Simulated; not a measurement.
# Lu4Ru4B8, a composed functional: a self-consistent calculation at fixed positions

Program: an electronic-structure code (development build), plane waves with its own PAW datasets. The cell is disordered. It was generated, and needn't be a real material.

## Input

Lengths are in Å, energies in eV and positions fractional. Keys for the starting density, mixing and convergence are left out.

```yaml
crystal:
  lattice:
    - [7.624409, 0.044471, 0.910914]
    - [0.444395, 4.651275, 0.635083]
    - [-1.065478, -1.621962, 5.369545]
  atoms:
    - { symbol: Lu, position: [0.221573, 0.126715, 0.165976] }
    - { symbol: Lu, position: [0.542252, 0.654895, 0.272583] }
    - { symbol: Lu, position: [0.332769, 0.957101, 0.67068] }
    - { symbol: Lu, position: [0.663071, 0.169778, 0.593641] }
    - { symbol: Ru, position: [0.020631, 0.279485, 0.712783] }
    - { symbol: Ru, position: [0.288011, 0.537883, 0.920348] }
    - { symbol: Ru, position: [0.012417, 0.75341, 0.588145] }
    - { symbol: Ru, position: [0.780785, 0.654361, 0.847129] }
    - { symbol: B, position: [0.831375, 0.7867, 0.292358] }
    - { symbol: B, position: [0.174132, 0.692841, 0.292904] }
    - { symbol: B, position: [0.236398, 0.408882, 0.548612] }
    - { symbol: B, position: [0.86707, 0.072156, 0.910449] }
    - { symbol: B, position: [0.00913, 0.799429, 0.043567] }
    - { symbol: B, position: [0.688873, 0.014733, 0.096475] }
    - { symbol: B, position: [0.788707, 0.305264, 0.27067] }
    - { symbol: B, position: [0.968554, 0.069607, 0.356979] }
kpoints:
  mp_grid: { grid: [3, 4, 3], shift: [0.0, 0.5, 0.5] }
magnetization:
  spin_polarized: false
scf:
  occupations: { method: gaussian, width: 0.0148 }
  lower_state_search: "off"
hamiltonian:
  pseudopotentials: { kind: paw }
  xc: { exchange: r2scan, correlation: pbesol }
basis:
  ecutwfc: 500
```

## Result

- Free energy: -83866.6505 eV per cell, -5241.6657 eV per atom (its zero depends on the PAW datasets)
- Energy extrapolated to zero smearing: -83866.6497 eV per cell
- Valence electrons: 188
- k-points at the start of the run: 18
- Spin: not polarised

Electrons near each atom are the smooth valence density's integral over a sphere (radii in Å: Lu 1.40, Ru 1.40, B 1.15). The spheres may overlap, only waves up to 11 Å⁻¹ are summed, and the values aren't ionic charges.

| Atom | Electrons |
|---|---|
| Lu 1 | 23.36 |
| Lu 2 | 23.22 |
| Lu 3 | 23.34 |
| Lu 4 | 23.26 |
| Ru 5 | 15.91 |
| Ru 6 | 15.55 |
| Ru 7 | 15.91 |
| Ru 8 | 15.63 |
| B 9 | 3.13 |
| B 10 | 2.99 |
| B 11 | 3.11 |
| B 12 | 3.23 |
| B 13 | 3.12 |
| B 14 | 3.07 |
| B 15 | 3.00 |
| B 16 | 3.36 |

Long-wave Fourier components of the smooth valence density, as its integral over the cell times exp(-iG·r), in electrons:

| h k l | d, Å | Re | Im |
|---|---|---|---|
| 1 0 0 | 7.615 | -3.99 | -15.4 |
| 0 0 1 | 5.616 | -14.9 | 20.2 |
| 1 0 -1 | 4.648 | 9.32 | -33.3 |
| 0 1 0 | 4.621 | 15.2 | 4.31 |
| 1 0 1 | 4.402 | -1.00 | 2.24 |
| 1 1 0 | 4.146 | -3.99 | -23.7 |
| 0 1 -1 | 3.895 | -24.8 | -1.95 |
| 2 0 0 | 3.808 | -22.5 | -10.6 |
| 1 -1 0 | 3.780 | 5.16 | -5.86 |
| 1 1 -1 | 3.662 | 7.05 | -2.73 |
| 0 1 1 | 3.312 | -10.2 | 11.1 |
| 1 -1 1 | 3.302 | 40.6 | -30.7 |
| 2 0 -1 | 3.238 | -0.63 | 21.3 |
| 2 1 0 | 3.101 | -36.3 | 23.9 |

This state isn't known to be the ground state.
